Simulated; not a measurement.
# AgBr, Hartree-Fock: a self-consistent calculation at fixed positions

Program: an electronic-structure code (development build), plane waves with its own PAW datasets. The cell matches entry 9011682 of the Crystallography Open Database, at 1.015 times its volume per atom.

## Input

Lengths are in Å, energies in eV and positions fractional. Keys for the starting density, mixing and convergence are left out.

```yaml
crystal:
  lattice:
    - [0.0, 2.900375, 2.900375]
    - [2.900375, 0.0, 2.900375]
    - [2.900375, 2.900375, 0.0]
  atoms:
    - { symbol: Ag, position: [0.5, 0.5, 0.5] }
    - { symbol: Br, position: [0.0, 0.0, 0.0] }
kpoints:
  mp_grid: { grid: [3, 3, 3], shift: [0, 0, 0] }
magnetization:
  spin_polarized: false
scf:
  occupations: { method: fermi_dirac }
hamiltonian:
  pseudopotentials: { kind: paw }
  xc: hf
basis:
  ecutwfc: 420
```

## Result

The hybrid ran on the mesh above. Its free energy and density were then corrected to a 5×5×5 mesh, by adding the change that a PBE run showed between the two meshes.

- Free energy: -10278.9854 eV per cell, -5139.4927 eV per atom (its zero depends on the PAW datasets)
- Valence electrons: 26
- k-points at the start of the run: 4
- Spin: not polarised

Electrons near each atom are the smooth valence density's integral over a sphere (radii in Å: Ag 1.40, Br 1.40). The spheres may overlap, only waves up to 11 Å⁻¹ are summed, and the values aren't ionic charges.

| Atom | Electrons |
|---|---|
| Ag 1 | 17.87 |
| Br 2 | 6.19 |

Long-wave Fourier components of the smooth valence density, as its integral over the cell times exp(-iG·r), in electrons:

| h k l | d, Å | Re | Im |
|---|---|---|---|
| 0 1 0 | 3.349 | -10.2 | 0.00 |
| 1 0 0 | 3.349 | -10.2 | 0.00 |
| 0 0 1 | 3.349 | -10.2 | 0.00 |
| 1 1 1 | 3.349 | -10.2 | 0.00 |
| 0 1 1 | 2.900 | 15.1 | 0.00 |
| 1 0 1 | 2.900 | 15.1 | 0.00 |
| 1 1 0 | 2.900 | 15.1 | 0.00 |
| 0 1 -1 | 2.051 | 9.68 | 0.00 |
| 1 0 -1 | 2.051 | 9.68 | 0.00 |
| 1 1 2 | 2.051 | 9.68 | 0.00 |
| 1 2 1 | 2.051 | 9.68 | 0.00 |
| 1 -1 0 | 2.051 | 9.68 | 0.00 |
| 2 1 1 | 2.051 | 9.68 | 0.00 |
| 0 2 1 | 1.749 | -6.77 | 0.00 |

This state isn't known to be the ground state.
